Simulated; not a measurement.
# ZnO2Br, r2SCAN: a self-consistent calculation at fixed positions

Program: an electronic-structure code (development build), plane waves with its own PAW datasets. The cell is a known structure type with other elements put in, at an estimated volume. It was generated, and needn't be a real material.

## Input

Lengths are in Å, energies in eV and positions fractional. Keys for the starting density, mixing and convergence are left out.

```yaml
crystal:
  lattice:
    - [3.387034, 0.0, 0.0]
    - [-1.693517, 2.93326, 0.0]
    - [-1.693517, 0.97775, 6.906102]
  atoms:
    - { symbol: Zn, position: [0.0, 0.0, 0.0] }
    - { symbol: O, position: [0.1112, 0.8888, 0.3336] }
    - { symbol: O, position: [0.8888, 0.1112, 0.6664] }
    - { symbol: Br, position: [0.5, 0.5, 0.5] }
kpoints:
  mp_grid: { grid: [6, 6, 3], shift: [0.0, 0.0, 0.0] }
magnetization:
  spin_polarized: false
scf:
  occupations: { method: fermi_dirac }
  lower_state_search: "off"
hamiltonian:
  pseudopotentials: { kind: paw }
  xc: r2scan
basis:
  ecutwfc: 500
```

## Result

- Free energy: -7247.1581 eV per cell, -1811.7895 eV per atom (its zero depends on the PAW datasets)
- Energy extrapolated to zero smearing: -7247.1181 eV per cell
- Valence electrons: 31
- k-points at the start of the run: 34
- Spin: not polarised

Electrons near each atom are the smooth valence density's integral over a sphere (radii in Å: Zn 1.40, O 0.95, Br 1.40). The spheres may overlap, only waves up to 11 Å⁻¹ are summed, and the values aren't ionic charges.

| Atom | Electrons |
|---|---|
| Zn 1 | 10.76 |
| O 2 | 5.41 |
| O 3 | 5.41 |
| Br 4 | 5.79 |

Long-wave Fourier components of the smooth valence density, as its integral over the cell times exp(-iG·r), in electrons:

| h k l | d, Å | Re | Im |
|---|---|---|---|
| 0 0 1 | 6.906 | -0.49 | 0.00 |
| 0 0 2 | 3.453 | 7.42 | 0.00 |
| 0 1 0 | 2.904 | 12.3 | 0.00 |
| 1 0 0 | 2.904 | 12.3 | 0.00 |
| 1 -1 -1 | 2.904 | 12.3 | 0.00 |
| 0 1 1 | 2.822 | 11.9 | 0.00 |
| 1 0 -1 | 2.822 | 11.9 | 0.00 |
| 1 -1 0 | 2.822 | 11.9 | 0.00 |
| 0 1 -1 | 2.552 | 2.24 | 0.00 |
| 1 0 1 | 2.552 | 2.24 | 0.00 |
| 1 -1 -2 | 2.552 | 2.24 | 0.00 |
| 0 1 2 | 2.394 | -1.03 | 0.00 |
| 1 0 -2 | 2.394 | -1.03 | 0.00 |
| 1 -1 1 | 2.394 | -1.03 | 0.00 |

This state isn't known to be the ground state.
